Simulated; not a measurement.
# C4O4, PBE: a self-consistent calculation at fixed positions

Program: an electronic-structure code (development build), plane waves with its own PAW datasets. The cell is strained, with displaced atoms. It was generated, and needn't be a real material.

## Input

Lengths are in Å, energies in eV and positions fractional. Keys for the starting density, mixing and convergence are left out.

```yaml
crystal:
  lattice:
    - [5.72219934, 0.00229869, -0.04273392]
    - [0.00229869, 5.7937069, -0.00613085]
    - [-0.04273392, -0.00613085, 5.6515226]
  atoms:
    - { symbol: C, position: [0.94955557, 0.94955798, 0.95352187] }
    - { symbol: C, position: [0.52288248, 0.04173413, 0.4713746] }
    - { symbol: C, position: [0.45104865, 0.54504487, 0.05493381] }
    - { symbol: C, position: [0.03838777, 0.45560895, 0.55640199] }
    - { symbol: O, position: [0.07199691, 0.06732421, 0.05825251] }
    - { symbol: O, position: [0.44467796, 0.92592029, 0.5528767] }
    - { symbol: O, position: [0.56582728, 0.42978028, 0.92077152] }
    - { symbol: O, position: [0.93816304, 0.55637308, 0.42644603] }
kpoints:
  mp_grid: { grid: [3, 3, 3], shift: [0.5, 0.0, 0.5] }
magnetization:
  spin_polarized: false
scf:
  occupations: { method: fermi_dirac, width: 0.0139 }
  lower_state_search: "off"
hamiltonian:
  pseudopotentials: { kind: paw }
  xc: pbe
basis:
  ecutwfc: 420
```

## Result

- Free energy: -3262.2331 eV per cell, -407.7791 eV per atom (its zero depends on the PAW datasets)
- Energy extrapolated to zero smearing: -3262.2331 eV per cell
- Valence electrons: 40
- k-points at the start of the run: 14
- Spin: not polarised

Electrons near each atom are the smooth valence density's integral over a sphere (radii in Å: C 1.06, O 0.95). The spheres may overlap, only waves up to 11 Å⁻¹ are summed, and the values aren't ionic charges.

| Atom | Electrons |
|---|---|
| C 1 | 4.70 |
| C 2 | 5.98 |
| C 3 | 4.30 |
| C 4 | 4.95 |
| O 5 | 5.98 |
| O 6 | 6.44 |
| O 7 | 5.84 |
| O 8 | 6.07 |

Long-wave Fourier components of the smooth valence density, as its integral over the cell times exp(-iG·r), in electrons:

| h k l | d, Å | Re | Im |
|---|---|---|---|
| 0 1 0 | 5.794 | -0.22 | -0.13 |
| 1 0 0 | 5.722 | -0.29 | -0.23 |
| 0 0 1 | 5.651 | -0.29 | 0.38 |
| 1 1 0 | 4.073 | -0.67 | -4.57 |
| 1 -1 0 | 4.069 | -0.57 | -4.01 |
| 1 0 -1 | 4.051 | 1.40 | 4.02 |
| 0 1 -1 | 4.050 | -0.37 | -4.24 |
| 0 1 1 | 4.041 | 0.57 | -4.34 |
| 1 0 1 | 3.991 | 0.24 | -4.21 |
| 1 1 -1 | 3.323 | 22.7 | -0.74 |
| 1 -1 -1 | 3.317 | 22.7 | -0.19 |
| 1 -1 1 | 3.288 | 22.5 | -0.77 |
| 1 1 1 | 3.285 | 21.6 | 1.91 |
| 0 2 0 | 2.897 | 18.0 | 0.89 |

This state isn't known to be the ground state.
